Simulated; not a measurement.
# Mg2V4O8, LDA: a self-consistent calculation at fixed positions

Program: an electronic-structure code (development build), plane waves with its own PAW datasets. The cell is a known structure type with other elements put in, at an estimated volume. It was generated, and needn't be a real material.

## Input

Lengths are in Å, energies in eV and positions fractional. Keys for the starting density, mixing and convergence are left out.

```yaml
crystal:
  lattice:
    - [0.0, 4.18005697, 4.18005697]
    - [4.18005697, 0.0, 4.18005697]
    - [4.18005697, 4.18005697, 0.0]
  atoms:
    - { symbol: Mg, position: [0.125, 0.125, 0.125] }
    - { symbol: Mg, position: [0.875, 0.875, 0.875] }
    - { symbol: V, position: [0.5, 0.5, 0.5] }
    - { symbol: V, position: [0.0, 0.5, 0.5] }
    - { symbol: V, position: [0.5, 0.5, 0.0] }
    - { symbol: V, position: [0.5, 0.0, 0.5] }
    - { symbol: O, position: [0.2617, 0.2617, 0.2617] }
    - { symbol: O, position: [0.2851, 0.7383, 0.7383] }
    - { symbol: O, position: [0.2617, 0.2617, 0.7149] }
    - { symbol: O, position: [0.7383, 0.2851, 0.7383] }
    - { symbol: O, position: [0.7149, 0.2617, 0.2617] }
    - { symbol: O, position: [0.7383, 0.7383, 0.7383] }
    - { symbol: O, position: [0.2617, 0.7149, 0.2617] }
    - { symbol: O, position: [0.7383, 0.7383, 0.2851] }
kpoints:
  mp_grid: { grid: [4, 4, 4], shift: [0.0, 0.0, 0.0] }
magnetization:
  spin_polarized: false
scf:
  occupations: { method: fermi_dirac }
  lower_state_search: "off"
hamiltonian:
  pseudopotentials: { kind: paw }
  xc: lda
basis:
  ecutwfc: 420
```

## Result

- Free energy: -19700.5809 eV per cell, -1407.1844 eV per atom (its zero depends on the PAW datasets)
- Energy extrapolated to zero smearing: -19700.3362 eV per cell
- Valence electrons: 120
- k-points at the start of the run: 8
- Spin: not polarised

Electrons near each atom are the smooth valence density's integral over a sphere (radii in Å: Mg 1.40, V 1.40, O 0.95). The spheres may overlap, only waves up to 11 Å⁻¹ are summed, and the values aren't ionic charges.

| Atom | Electrons |
|---|---|
| Mg 1 | 9.75 |
| Mg 2 | 9.75 |
| V 3 | 13.05 |
| V 4 | 13.05 |
| V 5 | 13.05 |
| V 6 | 13.05 |
| O 7 | 5.75 |
| O 8 | 5.75 |
| O 9 | 5.75 |
| O 10 | 5.75 |
| O 11 | 5.75 |
| O 12 | 5.75 |
| O 13 | 5.75 |
| O 14 | 5.75 |

Long-wave Fourier components of the smooth valence density, as its integral over the cell times exp(-iG·r), in electrons:

| h k l | d, Å | Re | Im |
|---|---|---|---|
| 0 0 1 | 4.827 | -14.0 | 0.00 |
| 0 1 0 | 4.827 | -14.0 | 0.00 |
| 1 0 0 | 4.827 | -14.0 | 0.00 |
| 1 1 1 | 4.827 | 14.0 | 0.00 |
| 0 1 -1 | 2.956 | 14.8 | 0.00 |
| 1 0 -1 | 2.956 | 14.8 | 0.00 |
| 1 1 2 | 2.956 | -14.8 | 0.00 |
| 1 -1 0 | 2.956 | 14.8 | 0.00 |
| 1 2 1 | 2.956 | -14.8 | 0.00 |
| 2 1 1 | 2.956 | -14.8 | 0.00 |
| 0 1 2 | 2.521 | -22.7 | 0.00 |
| 0 2 1 | 2.521 | -22.7 | 0.00 |
| 1 0 2 | 2.521 | -22.7 | 0.00 |
| 1 1 -1 | 2.521 | 22.7 | 0.00 |

This state isn't known to be the ground state.
